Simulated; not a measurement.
# PtSi3Mg4, r2SCAN: a self-consistent calculation at fixed positions

Program: an electronic-structure code (development build), plane waves with its own PAW datasets. The system is an isolated atom, molecule or cluster in a periodic box.

## Input

Lengths are in Å, energies in eV and positions fractional. Keys for the starting density, mixing and convergence are left out.

```yaml
crystal:
  lattice:
    - [14.357459, 0.0, 0.0]
    - [0.0, 13.757666, 0.0]
    - [0.0, 0.0, 12.551229]
  atoms:
    - { symbol: Pt, position: [0.530842844, 0.519194387, 0.539275363], spin: 0.125 }
    - { symbol: Si, position: [0.422311595, 0.64988674, 0.586657869], spin: 0.125 }
    - { symbol: Si, position: [0.516853775, 0.355011158, 0.633494153], spin: 0.125 }
    - { symbol: Mg, position: [0.410958561, 0.455036117, 0.375912646], spin: 0.125 }
    - { symbol: Si, position: [0.655164087, 0.540037526, 0.408214431], spin: 0.125 }
    - { symbol: Mg, position: [0.344835913, 0.459235332, 0.586721314], spin: 0.125 }
    - { symbol: Mg, position: [0.575042516, 0.35011326, 0.413139471], spin: 0.125 }
    - { symbol: Mg, position: [0.483565877, 0.643132874, 0.366505847], spin: 0.125 }
kpoints:
  mp_grid: { grid: [1, 1, 1], shift: [0.0, 0.0, 0.0] }
magnetization:
  spin_polarized: true
scf:
  occupations: { method: fermi_dirac }
hamiltonian:
  pseudopotentials: { kind: paw }
  xc: r2scan
basis:
  ecutwfc: 500
total_charge: 1
```

## Result

- Free energy: -22145.4580 eV per cell, -2768.1823 eV per atom (its zero depends on the PAW datasets)
- Energy extrapolated to zero smearing: -22145.3916 eV per cell
- Valence electrons: 69
- k-points at the start of the run: 1
- Spin: collinear
- Total spin moment of the cell: about 3.0 μB

Electrons near each atom are the smooth valence density's integral over a sphere (radii in Å: Pt 1.40, Si 1.40, Mg 1.40). The spheres may overlap, only waves up to 11 Å⁻¹ are summed, and the values aren't ionic charges. The spin moments are the program's own, from other spheres that don't overlap.

| Atom | Electrons | Spin moment, μB |
|---|---|---|
| Pt 1 | 17.06 | 0.22 |
| Si 2 | 2.89 | 0.25 |
| Si 3 | 2.82 | 0.29 |
| Mg 4 | 8.80 | 0.15 |
| Si 5 | 2.89 | 0.23 |
| Mg 6 | 8.71 | 0.06 |
| Mg 7 | 8.72 | 0.01 |
| Mg 8 | 8.72 | -0.05 |

Long-wave Fourier components of the smooth valence density, as its integral over the cell times exp(-iG·r), in electrons:

| h k l | d, Å | Re | Im |
|---|---|---|---|
| 1 0 0 | 14.357 | -58.1 | -4.55 |
| 0 1 0 | 13.758 | -55.7 | -2.19 |
| 0 0 1 | 12.551 | -55.1 | -6.85 |
| 1 1 0 | 9.933 | 47.6 | 5.74 |
| 1 -1 0 | 9.933 | 45.0 | 4.07 |
| 1 0 1 | 9.450 | 49.5 | 9.57 |
| 1 0 -1 | 9.450 | 43.3 | -3.95 |
| 0 1 1 | 9.272 | 46.5 | 6.13 |
| 0 1 -1 | 9.272 | 43.7 | -1.91 |
| 1 1 1 | 7.789 | -42.2 | -9.41 |
| 1 1 -1 | 7.789 | -35.0 | 0.96 |
| 1 -1 1 | 7.789 | -37.3 | -5.17 |
| 1 -1 -1 | 7.789 | -35.9 | 0.73 |
| 2 0 0 | 7.179 | 33.9 | 4.09 |

This state isn't known to be the ground state.
